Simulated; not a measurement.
# Sr7Sn5H13Ga5N4, a composed functional: a self-consistent calculation at fixed positions

Program: an electronic-structure code (development build), plane waves with its own PAW datasets. The cell is a stack of two films. It was generated, and needn't be a real material.

## Input

Lengths are in Å, energies in eV and positions fractional. Keys for the starting density, mixing and convergence are left out.

```yaml
crystal:
  lattice:
    - [5.411691, -0.078666, 0.182899]
    - [0.084275, -5.204239, 0.152018]
    - [0.876564, -0.680072, 24.272448]
  atoms:
    - { symbol: Sr, position: [0.262075, 0.111786, 0.022987] }
    - { symbol: Sr, position: [0.753921, 0.109641, 0.167618] }
    - { symbol: Sr, position: [0.251961, 0.112075, 0.310506] }
    - { symbol: Sr, position: [0.75482, 0.114709, 0.454537] }
    - { symbol: Sr, position: [0.249246, 0.117103, 0.597098] }
    - { symbol: Sn, position: [0.256237, 0.558937, 0.11986] }
    - { symbol: Sn, position: [0.763539, 0.566045, 0.264008] }
    - { symbol: Sn, position: [0.244811, 0.573785, 0.407394] }
    - { symbol: Sn, position: [0.747614, 0.561606, 0.551805] }
    - { symbol: Sn, position: [0.257179, 0.558613, 0.693442] }
    - { symbol: H, position: [0.753962, 0.051842, 0.071218] }
    - { symbol: H, position: [0.248208, 0.057396, 0.216098] }
    - { symbol: H, position: [0.752181, 0.042962, 0.359406] }
    - { symbol: H, position: [0.262119, 0.056251, 0.500384] }
    - { symbol: H, position: [0.755907, 0.050816, 0.645887] }
    - { symbol: Ga, position: [0.754312, 0.71917, 0.069831] }
    - { symbol: Ga, position: [0.257553, 0.713915, 0.215062] }
    - { symbol: Ga, position: [0.750717, 0.712046, 0.359317] }
    - { symbol: Ga, position: [0.255146, 0.713568, 0.502097] }
    - { symbol: Ga, position: [0.754633, 0.713296, 0.645437] }
    - { symbol: Sr, position: [0.477821, 0.831384, 0.912863] }
    - { symbol: Sr, position: [0.472348, 0.33115, 0.785069] }
    - { symbol: "N", position: [0.473329, 0.83344, 0.788699] }
    - { symbol: "N", position: [0.982255, 0.834985, 0.918264] }
    - { symbol: "N", position: [0.479467, 0.330527, 0.906546] }
    - { symbol: "N", position: [0.973483, 0.339649, 0.778747] }
    - { symbol: H, position: [0.972622, 0.500975, 0.809867] }
    - { symbol: H, position: [0.311092, 0.342409, 0.937758] }
    - { symbol: H, position: [0.978252, 0.175373, 0.809929] }
    - { symbol: H, position: [0.644159, 0.336229, 0.939361] }
    - { symbol: H, position: [0.974199, 0.675039, 0.886054] }
    - { symbol: H, position: [0.311398, 0.827262, 0.757847] }
    - { symbol: H, position: [0.974651, 0.993278, 0.887179] }
    - { symbol: H, position: [0.634698, 0.830596, 0.757885] }
kpoints:
  mp_grid: { grid: [4, 4, 1], shift: [0.5, 0.0, 0.0] }
magnetization:
  spin_polarized: false
scf:
  occupations: { method: fermi_dirac }
  lower_state_search: "off"
hamiltonian:
  pseudopotentials: { kind: paw }
  xc: { exchange: { rpw86: 0.77, pbe: 0.23 }, correlation: pbe }
basis:
  ecutwfc: 420
```

## Result

- Free energy: -76119.9319 eV per cell, -2238.8215 eV per atom (its zero depends on the PAW datasets)
- Energy extrapolated to zero smearing: -76119.7777 eV per cell
- Valence electrons: 238
- k-points at the start of the run: 8
- Spin: not polarised

Electrons near each atom are the smooth valence density's integral over a sphere (radii in Å: Sr 1.40, Sn 1.40, H 0.66, Ga 1.40, N 1.02). The spheres may overlap, only waves up to 11 Å⁻¹ are summed, and the values aren't ionic charges.

| Atom | Electrons |
|---|---|
| Sr 1 | 7.98 |
| Sr 2 | 8.00 |
| Sr 3 | 8.01 |
| Sr 4 | 8.00 |
| Sr 5 | 8.00 |
| Sn 6 | 12.31 |
| Sn 7 | 12.33 |
| Sn 8 | 12.33 |
| Sn 9 | 12.33 |
| Sn 10 | 12.24 |
| H 11 | 0.67 |
| H 12 | 0.66 |
| H 13 | 0.67 |
| H 14 | 0.66 |
| H 15 | 0.63 |
| Ga 16 | 11.88 |
| Ga 17 | 12.05 |
| Ga 18 | 12.10 |
| Ga 19 | 12.07 |
| Ga 20 | 12.03 |
| Sr 21 | 8.06 |
| Sr 22 | 8.12 |
| N 23 | 4.99 |
| N 24 | 4.97 |
| N 25 | 4.91 |
| N 26 | 4.96 |
| H 27 | 0.77 |
| H 28 | 0.81 |
| H 29 | 0.83 |
| H 30 | 0.68 |
| H 31 | 0.74 |
| H 32 | 0.74 |
| H 33 | 0.87 |
| H 34 | 0.82 |

Long-wave Fourier components of the smooth valence density, as its integral over the cell times exp(-iG·r), in electrons:

| h k l | d, Å | Re | Im |
|---|---|---|---|
| 0 0 1 | 24.200 | -17.5 | -13.2 |
| 0 0 2 | 12.100 | -4.63 | -10.3 |
| 0 0 3 | 8.067 | -3.68 | -2.54 |
| 0 0 4 | 6.050 | -6.44 | -0.85 |
| 1 0 0 | 5.400 | -13.4 | -8.62 |
| 1 0 1 | 5.349 | -3.74 | -14.9 |
| 0 1 0 | 5.197 | -33.4 | 52.4 |
| 1 0 -1 | 5.195 | -11.3 | 6.43 |
| 0 1 1 | 5.140 | 30.6 | -10.4 |
| 1 0 2 | 5.062 | 2.32 | -5.80 |
| 0 1 -1 | 5.024 | 1.58 | -13.3 |
| 0 1 2 | 4.874 | 23.8 | 15.4 |
| 0 0 5 | 4.840 | -8.91 | 0.56 |
| 1 0 -2 | 4.810 | 1.91 | 8.19 |

This state isn't known to be the ground state.
